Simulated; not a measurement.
# B5H2, a composed functional: a self-consistent calculation at fixed positions

Program: an electronic-structure code (development build), plane waves with its own PAW datasets. The cell is a known structure type with other elements put in, then strained and with its atoms displaced. It was generated, and needn't be a real material.

## Input

Lengths are in Å, energies in eV and positions fractional. Keys for the starting density, mixing and convergence are left out.

```yaml
crystal:
  lattice:
    - [1.360066, 2.323994, -0.007238]
    - [-1.328139, 2.305561, 0.009362]
    - [-0.049106, -1.540343, 6.131768]
  atoms:
    - { symbol: B, position: [0.17415, 0.19386, 0.560555] }
    - { symbol: B, position: [0.825627, 0.817164, 0.441614] }
    - { symbol: B, position: [0.33034, 0.333311, 0.998464] }
    - { symbol: B, position: [0.657867, 0.675108, 0.999348] }
    - { symbol: B, position: [0.504215, 0.503644, 0.494696] }
    - { symbol: H, position: [0.076566, 0.075769, 0.225915] }
    - { symbol: H, position: [0.920119, 0.924781, 0.773097] }
kpoints:
  mp_grid: { grid: [8, 8, 3], shift: [0.5, 0.0, 0.5] }
magnetization:
  spin_polarized: false
scf:
  occupations: { method: gaussian, width: 0.0742 }
  lower_state_search: "off"
hamiltonian:
  pseudopotentials: { kind: paw }
  xc: { exchange: r2scan, correlation: pbesol }
basis:
  ecutwfc: 500
```

## Result

- Free energy: -808.0633 eV per cell, -115.4376 eV per atom (its zero depends on the PAW datasets)
- Energy extrapolated to zero smearing: -808.0611 eV per cell
- Valence electrons: 17
- k-points at the start of the run: 96
- Spin: not polarised

Electrons near each atom are the smooth valence density's integral over a sphere (radii in Å: B 1.15, H 0.66). The spheres may overlap, only waves up to 11 Å⁻¹ are summed, and the values aren't ionic charges.

| Atom | Electrons |
|---|---|
| B 1 | 4.12 |
| B 2 | 4.19 |
| B 3 | 3.72 |
| B 4 | 3.72 |
| B 5 | 4.59 |
| H 6 | 0.54 |
| H 7 | 0.54 |

Long-wave Fourier components of the smooth valence density, as its integral over the cell times exp(-iG·r), in electrons:

| h k l | d, Å | Re | Im |
|---|---|---|---|
| 0 0 1 | 6.132 | -1.73 | -0.02 |
| 0 0 2 | 3.066 | 5.59 | 0.12 |
| 1 0 0 | 2.317 | -0.16 | 0.02 |
| 1 1 -1 | 2.296 | -0.38 | 0.06 |
| 0 1 0 | 2.296 | -0.24 | 0.03 |
| 1 0 -1 | 2.272 | -0.59 | -0.10 |
| 1 1 0 | 2.245 | -0.37 | -0.02 |
| 0 1 -1 | 2.235 | -0.35 | 0.00 |
| 1 0 1 | 2.076 | -0.41 | -0.04 |
| 0 1 1 | 2.074 | -0.17 | 0.01 |
| 1 1 -2 | 2.067 | -0.12 | -0.08 |
| 0 0 3 | 2.044 | -0.18 | -0.04 |
| 1 0 -2 | 1.983 | -0.69 | 0.07 |
| 1 1 1 | 1.960 | -0.76 | -0.04 |

This state isn't known to be the ground state.
